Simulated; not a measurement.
# HfF6Ru2, r2SCAN: a self-consistent calculation at fixed positions

Program: an electronic-structure code (development build), plane waves with its own PAW datasets. The cell is a known structure type with other elements put in, at an estimated volume. It was generated, and needn't be a real material.

## Input

Lengths are in Å, energies in eV and positions fractional. Keys for the starting density, mixing and convergence are left out.

```yaml
crystal:
  lattice:
    - [5.29691877, 0.0, 0.0]
    - [-2.64845938, 4.58726652, 0.0]
    - [0.0, 0.0, 4.15791661]
  atoms:
    - { symbol: Hf, position: [0.0, 0.0, 0.0] }
    - { symbol: F, position: [0.167, 0.833, 0.206] }
    - { symbol: F, position: [0.167, 0.334, 0.206] }
    - { symbol: F, position: [0.666, 0.833, 0.206] }
    - { symbol: F, position: [0.833, 0.167, 0.794] }
    - { symbol: F, position: [0.334, 0.167, 0.794] }
    - { symbol: F, position: [0.833, 0.666, 0.794] }
    - { symbol: Ru, position: [0.3333, 0.6667, 0.691] }
    - { symbol: Ru, position: [0.6667, 0.3333, 0.309] }
kpoints:
  mp_grid: { grid: [4, 4, 4], shift: [0.0, 0.0, 0.5] }
magnetization:
  spin_polarized: false
scf:
  occupations: { method: fermi_dirac }
  lower_state_search: "off"
hamiltonian:
  pseudopotentials: { kind: paw }
  xc: r2scan
basis:
  ecutwfc: 500
```

## Result

- Free energy: -32362.2260 eV per cell, -3595.8029 eV per atom (its zero depends on the PAW datasets)
- Energy extrapolated to zero smearing: -32361.8834 eV per cell
- Valence electrons: 100
- k-points at the start of the run: 20
- Spin: not polarised

Electrons near each atom are the smooth valence density's integral over a sphere (radii in Å: Hf 1.40, F 0.96, Ru 1.40). The spheres may overlap, only waves up to 11 Å⁻¹ are summed, and the values aren't ionic charges.

| Atom | Electrons |
|---|---|
| Hf 1 | 27.84 |
| F 2 | 6.96 |
| F 3 | 6.96 |
| F 4 | 6.96 |
| F 5 | 6.96 |
| F 6 | 6.96 |
| F 7 | 6.96 |
| Ru 8 | 14.55 |
| Ru 9 | 14.55 |

Long-wave Fourier components of the smooth valence density, as its integral over the cell times exp(-iG·r), in electrons:

| h k l | d, Å | Re | Im |
|---|---|---|---|
| 1 0 0 | 4.587 | 14.9 | 0.00 |
| 0 1 0 | 4.587 | 14.9 | 0.00 |
| 1 -1 0 | 4.587 | 14.9 | 0.00 |
| 0 0 1 | 4.158 | 21.9 | 0.00 |
| 1 0 1 | 3.081 | 29.6 | 0.00 |
| 1 0 -1 | 3.081 | 16.2 | 0.00 |
| 0 1 1 | 3.081 | 16.2 | 0.00 |
| 0 1 -1 | 3.081 | 29.6 | 0.00 |
| 1 -1 1 | 3.081 | 16.2 | 0.00 |
| 1 -1 -1 | 3.081 | 29.6 | 0.00 |
| 1 1 0 | 2.648 | 23.0 | 0.00 |
| 2 -1 0 | 2.648 | 23.0 | 0.00 |
| 1 -2 0 | 2.648 | 23.0 | 0.00 |
| 2 0 0 | 2.294 | -6.84 | 0.00 |

This state isn't known to be the ground state.
